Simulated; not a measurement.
# Ba3TiO, B3LYP: a self-consistent calculation at fixed positions

Program: an electronic-structure code (development build), plane waves with its own PAW datasets. The cell is a known structure type with other elements put in, at an estimated volume. It was generated, and needn't be a real material.

## Input

Lengths are in Å, energies in eV and positions fractional. Keys for the starting density, mixing and convergence are left out.

```yaml
crystal:
  lattice:
    - [5.343838, 0.0, 0.0]
    - [0.0, 5.343838, 0.0]
    - [0.0, 0.0, 5.343838]
  atoms:
    - { symbol: Ba, position: [0.5, 0.0, 0.0], spin: 0.0 }
    - { symbol: Ba, position: [0.0, 0.5, 0.0], spin: 0.0 }
    - { symbol: Ba, position: [0.0, 0.0, 0.5], spin: 0.0 }
    - { symbol: Ti, position: [0.5, 0.5, 0.5], spin: 1.0 }
    - { symbol: O, position: [0.0, 0.0, 0.0], spin: 0.0 }
kpoints:
  mp_grid: { grid: [2, 2, 2], shift: [0, 0, 0] }
magnetization:
  spin_polarized: true
scf:
  occupations: { method: fermi_dirac }
hamiltonian:
  pseudopotentials: { kind: paw }
  xc: b3lyp
basis:
  ecutwfc: 420
```

## Result

The hybrid ran on the mesh above. Its free energy and density were then corrected to a 4×4×4 mesh, by adding the change that a BLYP run showed between the two meshes.

- Free energy: -20970.9785 eV per cell, -4194.1957 eV per atom (its zero depends on the PAW datasets)
- Valence electrons: 48
- k-points at the start of the run: 4
- Spin: collinear
- Total spin moment of the cell: about 3.9 μB

Electrons near each atom are the smooth valence density's integral over a sphere (radii in Å: Ba 1.40, Ti 1.40, O 0.95). The spheres may overlap, only waves up to 11 Å⁻¹ are summed, and the values aren't ionic charges. The spin moments are the program's own, from other spheres that don't overlap.

| Atom | Electrons | Spin moment, μB |
|---|---|---|
| Ba 1 | 7.43 | 0.08 |
| Ba 2 | 7.43 | 0.08 |
| Ba 3 | 7.43 | 0.08 |
| Ti 4 | 10.66 | 2.59 |
| O 5 | 5.69 | 0.01 |

Long-wave Fourier components of the smooth valence density, as its integral over the cell times exp(-iG·r), in electrons:

| h k l | d, Å | Re | Im |
|---|---|---|---|
| 0 0 1 | 5.344 | 2.33 | 0.00 |
| 0 1 0 | 5.344 | 2.33 | 0.00 |
| 1 0 0 | 5.344 | 2.33 | 0.00 |
| 0 1 1 | 3.779 | 8.90 | 0.00 |
| 0 1 -1 | 3.779 | 8.90 | 0.00 |
| 1 0 1 | 3.779 | 8.90 | 0.00 |
| 1 0 -1 | 3.779 | 8.90 | 0.00 |
| 1 1 0 | 3.779 | 8.90 | 0.00 |
| 1 -1 0 | 3.779 | 8.90 | 0.00 |
| 1 1 1 | 3.085 | -13.4 | 0.00 |
| 1 1 -1 | 3.085 | -13.4 | 0.00 |
| 1 -1 1 | 3.085 | -13.4 | 0.00 |
| 1 -1 -1 | 3.085 | -13.4 | 0.00 |
| 0 0 2 | 2.672 | 19.1 | 0.00 |

This state isn't known to be the ground state. A hybrid can settle in a wrong state on a partly filled d or f shell, so these values are doubtful.
